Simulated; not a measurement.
# ZnHg, a composed functional: a self-consistent calculation at fixed positions

Program: an electronic-structure code (development build), plane waves with its own PAW datasets. The cell is a known structure type with other elements put in, then strained and with its atoms displaced. It was generated, and needn't be a real material.

## Input

Lengths are in Å, energies in eV and positions fractional. Keys for the starting density, mixing and convergence are left out.

```yaml
crystal:
  lattice:
    - [3.331463, 0.011594, 0.003299]
    - [0.011594, 3.316458, 0.004228]
    - [0.003299, 0.004228, 3.36545]
  atoms:
    - { symbol: Zn, position: [0.490337, 0.461173, 0.486372] }
    - { symbol: Hg, position: [0.946691, 0.984545, 0.948449] }
kpoints:
  mp_grid: { grid: [4, 4, 4], shift: [0, 0, 0] }
magnetization:
  spin_polarized: false
scf:
  occupations: { method: fermi_dirac, width: 0.1168 }
hamiltonian:
  pseudopotentials: { kind: paw }
  xc:
    exchange: hjs_pbesol
    correlation: pbesol
    exx: { coeff: 0.201, omega: 0.182 }
basis:
  ecutwfc: 420
```

## Result

The hybrid ran on the mesh above. Its free energy and density were then corrected to a 5×5×5 mesh, by adding the change that a PBEsol run showed between the two meshes.

- Free energy: -16989.9845 eV per cell, -8494.9923 eV per atom (its zero depends on the PAW datasets)
- Valence electrons: 32
- k-points at the start of the run: 36
- Spin: not polarised

Electrons near each atom are the smooth valence density's integral over a sphere (radii in Å: Zn 1.40, Hg 1.40). The spheres may overlap, only waves up to 11 Å⁻¹ are summed, and the values aren't ionic charges.

| Atom | Electrons |
|---|---|
| Zn 1 | 11.11 |
| Hg 2 | 18.66 |

Long-wave Fourier components of the smooth valence density, as its integral over the cell times exp(-iG·r), in electrons:

| h k l | d, Å | Re | Im |
|---|---|---|---|
| 0 0 1 | 3.365 | 4.03 | 3.59 |
| 1 0 0 | 3.331 | 3.92 | 3.93 |
| 0 1 0 | 3.316 | 4.85 | -0.84 |
| 1 0 1 | 2.370 | 14.9 | 7.06 |
| 1 0 -1 | 2.365 | 17.0 | -0.07 |
| 0 1 1 | 2.365 | 15.8 | 6.34 |
| 0 1 -1 | 2.359 | 16.7 | -1.05 |
| 1 1 0 | 2.359 | 15.8 | 6.26 |
| 1 -1 0 | 2.342 | 16.5 | 0.96 |
| 1 1 1 | 1.934 | -0.45 | 2.66 |
| 1 1 -1 | 1.929 | 1.17 | -0.57 |
| 1 -1 -1 | 1.923 | 1.24 | 1.03 |
| 1 -1 1 | 1.922 | -0.04 | 4.48 |
| 0 0 2 | 1.683 | 9.93 | 4.34 |

This state isn't known to be the ground state.
